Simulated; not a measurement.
# CePd, PBE: a self-consistent calculation at fixed positions

Program: an electronic-structure code (development build), plane waves with its own PAW datasets. The cell is a known structure type with other elements put in, then strained and with its atoms displaced. It was generated, and needn't be a real material.

## Input

Lengths are in Å, energies in eV and positions fractional. Keys for the starting density, mixing and convergence are left out.

```yaml
crystal:
  lattice:
    - [3.5269, 0.010143, 0.001674]
    - [0.010143, 3.540682, -0.009568]
    - [0.001674, -0.009568, 3.550502]
  atoms:
    - { symbol: Ce, position: [0.495421, 0.517012, 0.483404] }
    - { symbol: Pd, position: [0.027722, 0.011605, 0.015599] }
kpoints:
  mp_grid: { grid: [5, 5, 5], shift: [0.5, 0.0, 0.0] }
magnetization:
  spin_polarized: false
scf:
  occupations: { method: fermi_dirac }
  lower_state_search: "off"
hamiltonian:
  pseudopotentials: { kind: paw }
  xc: pbe
basis:
  ecutwfc: 420
```

## Result

- Free energy: -13549.6833 eV per cell, -6774.8416 eV per atom (its zero depends on the PAW datasets)
- Energy extrapolated to zero smearing: -13549.5746 eV per cell
- Valence electrons: 30
- k-points at the start of the run: 63
- Spin: not polarised

Electrons near each atom are the smooth valence density's integral over a sphere (radii in Å: Ce 1.40, Pd 1.40). The spheres may overlap, only waves up to 11 Å⁻¹ are summed, and the values aren't ionic charges.

| Atom | Electrons |
|---|---|
| Ce 1 | 9.42 |
| Pd 2 | 17.34 |

Long-wave Fourier components of the smooth valence density, as its integral over the cell times exp(-iG·r), in electrons:

| h k l | d, Å | Re | Im |
|---|---|---|---|
| 0 0 1 | 3.550 | 7.23 | -1.91 |
| 0 1 0 | 3.541 | 7.27 | -0.33 |
| 1 0 0 | 3.527 | 7.07 | -2.45 |
| 0 1 -1 | 2.514 | 13.0 | -0.41 |
| 1 1 0 | 2.506 | 12.7 | -2.66 |
| 1 0 1 | 2.503 | 12.6 | -2.23 |
| 1 0 -1 | 2.501 | 12.9 | -0.98 |
| 0 1 1 | 2.500 | 12.8 | -1.68 |
| 1 -1 0 | 2.492 | 12.8 | -0.57 |
| 1 1 -1 | 2.050 | 5.78 | -0.81 |
| 1 1 1 | 2.044 | 5.38 | -2.61 |
| 1 -1 1 | 2.044 | 5.72 | -1.91 |
| 1 -1 -1 | 2.035 | 5.81 | -0.08 |
| 0 0 2 | 1.775 | 6.60 | -1.04 |

This state isn't known to be the ground state.
